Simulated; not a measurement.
# Ba2Tb2Ag2Te6, a composed functional: a self-consistent calculation at fixed positions

Program: an electronic-structure code (development build), plane waves with its own PAW datasets. The cell is a known structure type with other elements put in, at an estimated volume. It was generated, and needn't be a real material.

## Input

Lengths are in Å, energies in eV and positions fractional. Keys for the starting density, mixing and convergence are left out.

```yaml
crystal:
  lattice:
    - [4.5516895, 0.0, 0.0]
    - [2.27584475, -7.55141585, 0.0]
    - [0.0, 0.0, -11.52434627]
  atoms:
    - { symbol: Ba, position: [0.75483, 0.49034, 0.75] }
    - { symbol: Ba, position: [0.24517, 0.50966, 0.25] }
    - { symbol: Tb, position: [0.0, 0.0, 0.0] }
    - { symbol: Tb, position: [0.0, 0.0, 0.5] }
    - { symbol: Ag, position: [0.46833, 0.06334, 0.75] }
    - { symbol: Ag, position: [0.53167, 0.93666, 0.25] }
    - { symbol: Te, position: [0.36053, 0.27894, 0.94967] }
    - { symbol: Te, position: [0.63947, 0.72106, 0.44967] }
    - { symbol: Te, position: [0.63947, 0.72106, 0.05033] }
    - { symbol: Te, position: [0.36053, 0.27894, 0.55033] }
    - { symbol: Te, position: [0.07954, 0.84092, 0.75] }
    - { symbol: Te, position: [0.92046, 0.15908, 0.25] }
kpoints:
  mp_grid: { grid: [4, 3, 2], shift: [0.0, 0.0, 0.0] }
magnetization:
  spin_polarized: false
scf:
  occupations: { method: fermi_dirac }
  lower_state_search: "off"
hamiltonian:
  pseudopotentials: { kind: paw }
  xc: { exchange: { b88: 0.25, slater: 0.75 }, correlation: pbesol }
basis:
  ecutwfc: 420
```

## Result

- Free energy: -87032.9361 eV per cell, -7252.7447 eV per atom (its zero depends on the PAW datasets)
- Energy extrapolated to zero smearing: -87032.0561 eV per cell
- Valence electrons: 192
- k-points at the start of the run: 14
- Spin: not polarised

Electrons near each atom are the smooth valence density's integral over a sphere (radii in Å: Ba 1.40, Tb 1.40, Ag 1.40, Te 1.40). The spheres may overlap, only waves up to 11 Å⁻¹ are summed, and the values aren't ionic charges.

| Atom | Electrons |
|---|---|
| Ba 1 | 7.30 |
| Ba 2 | 7.30 |
| Tb 3 | 16.77 |
| Tb 4 | 16.77 |
| Ag 5 | 18.04 |
| Ag 6 | 18.04 |
| Te 7 | 14.13 |
| Te 8 | 14.13 |
| Te 9 | 14.13 |
| Te 10 | 14.13 |
| Te 11 | 14.17 |
| Te 12 | 14.17 |

Long-wave Fourier components of the smooth valence density, as its integral over the cell times exp(-iG·r), in electrons:

| h k l | d, Å | Re | Im |
|---|---|---|---|
| 0 1 0 | 7.551 | 56.0 | 0.00 |
| 0 1 1 | 6.316 | 7.81 | 0.00 |
| 0 1 -1 | 6.316 | -7.81 | 0.00 |
| 0 0 2 | 5.762 | 1.29 | 0.00 |
| 0 1 2 | 4.581 | -8.32 | 0.00 |
| 0 1 -2 | 4.581 | -8.32 | 0.00 |
| 1 0 0 | 4.358 | -10.8 | 0.00 |
| 1 1 0 | 4.358 | -10.8 | 0.00 |
| 1 0 1 | 4.076 | 18.0 | 0.00 |
| 1 0 -1 | 4.076 | -18.0 | 0.00 |
| 1 1 1 | 4.076 | -18.0 | 0.00 |
| 1 1 -1 | 4.076 | 18.0 | 0.00 |
| 0 2 0 | 3.776 | 5.54 | 0.00 |
| 0 2 1 | 3.588 | -5.46 | 0.00 |

This state isn't known to be the ground state.
